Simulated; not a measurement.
# Ru2SrO6Ag3, PBE: a self-consistent calculation at fixed positions

Program: an electronic-structure code (development build), plane waves with its own PAW datasets. The cell is a known structure type with other elements put in, at an estimated volume. It was generated, and needn't be a real material.

## Input

Lengths are in Å, energies in eV and positions fractional. Keys for the starting density, mixing and convergence are left out.

```yaml
crystal:
  lattice:
    - [2.758963, 4.770257, 0.0]
    - [2.758963, -4.770257, 0.0]
    - [1.86667, 0.0, -6.63379]
  atoms:
    - { symbol: Ru, position: [0.3337, 0.6663, 0.0] }
    - { symbol: Ru, position: [0.6663, 0.3337, 0.0] }
    - { symbol: Sr, position: [0.0, 0.0, 0.0] }
    - { symbol: O, position: [0.39, 0.39, 0.848] }
    - { symbol: O, position: [0.61, 0.61, 0.152] }
    - { symbol: O, position: [0.7214, 0.0746, 0.836] }
    - { symbol: O, position: [0.9254, 0.2786, 0.164] }
    - { symbol: O, position: [0.2786, 0.9254, 0.164] }
    - { symbol: O, position: [0.0746, 0.7214, 0.836] }
    - { symbol: Ag, position: [0.8234, 0.1766, 0.5] }
    - { symbol: Ag, position: [0.1766, 0.8234, 0.5] }
    - { symbol: Ag, position: [0.5, 0.5, 0.5] }
kpoints:
  mp_grid: { grid: [4, 4, 3], shift: [0.0, 0.0, 0.0] }
magnetization:
  spin_polarized: false
scf:
  occupations: { method: fermi_dirac }
  lower_state_search: "off"
hamiltonian:
  pseudopotentials: { kind: paw }
  xc: pbe
basis:
  ecutwfc: 420
```

## Result

- Free energy: -41470.9164 eV per cell, -3455.9097 eV per atom (its zero depends on the PAW datasets)
- Energy extrapolated to zero smearing: -41470.7530 eV per cell
- Valence electrons: 135
- k-points at the start of the run: 17
- Spin: not polarised

Electrons near each atom are the smooth valence density's integral over a sphere (radii in Å: Ru 1.40, Sr 1.40, O 0.95, Ag 1.40). The spheres may overlap, only waves up to 11 Å⁻¹ are summed, and the values aren't ionic charges.

| Atom | Electrons |
|---|---|
| Ru 1 | 15.21 |
| Ru 2 | 15.21 |
| Sr 3 | 8.86 |
| O 4 | 5.64 |
| O 5 | 5.64 |
| O 6 | 5.62 |
| O 7 | 5.62 |
| O 8 | 5.62 |
| O 9 | 5.62 |
| Ag 10 | 17.91 |
| Ag 11 | 17.91 |
| Ag 12 | 17.87 |

Long-wave Fourier components of the smooth valence density, as its integral over the cell times exp(-iG·r), in electrons:

| h k l | d, Å | Re | Im |
|---|---|---|---|
| 0 0 1 | 6.634 | 3.06 | 0.00 |
| 1 -1 0 | 4.770 | -11.0 | 0.00 |
| 0 1 0 | 4.641 | -7.97 | 0.00 |
| 1 0 0 | 4.641 | -7.97 | 0.00 |
| 0 1 1 | 4.312 | -3.94 | 0.00 |
| 1 0 1 | 4.312 | -3.94 | 0.00 |
| 1 -1 1 | 3.873 | -2.57 | 0.00 |
| 1 -1 -1 | 3.873 | -2.57 | 0.00 |
| 0 1 -1 | 3.439 | -4.91 | 0.00 |
| 1 0 -1 | 3.439 | -4.91 | 0.00 |
| 0 0 2 | 3.317 | 54.4 | 0.00 |
| 0 1 2 | 3.063 | -5.74 | 0.00 |
| 1 0 2 | 3.063 | -5.74 | 0.00 |
| 1 1 1 | 2.734 | -30.5 | 0.00 |

This state isn't known to be the ground state.
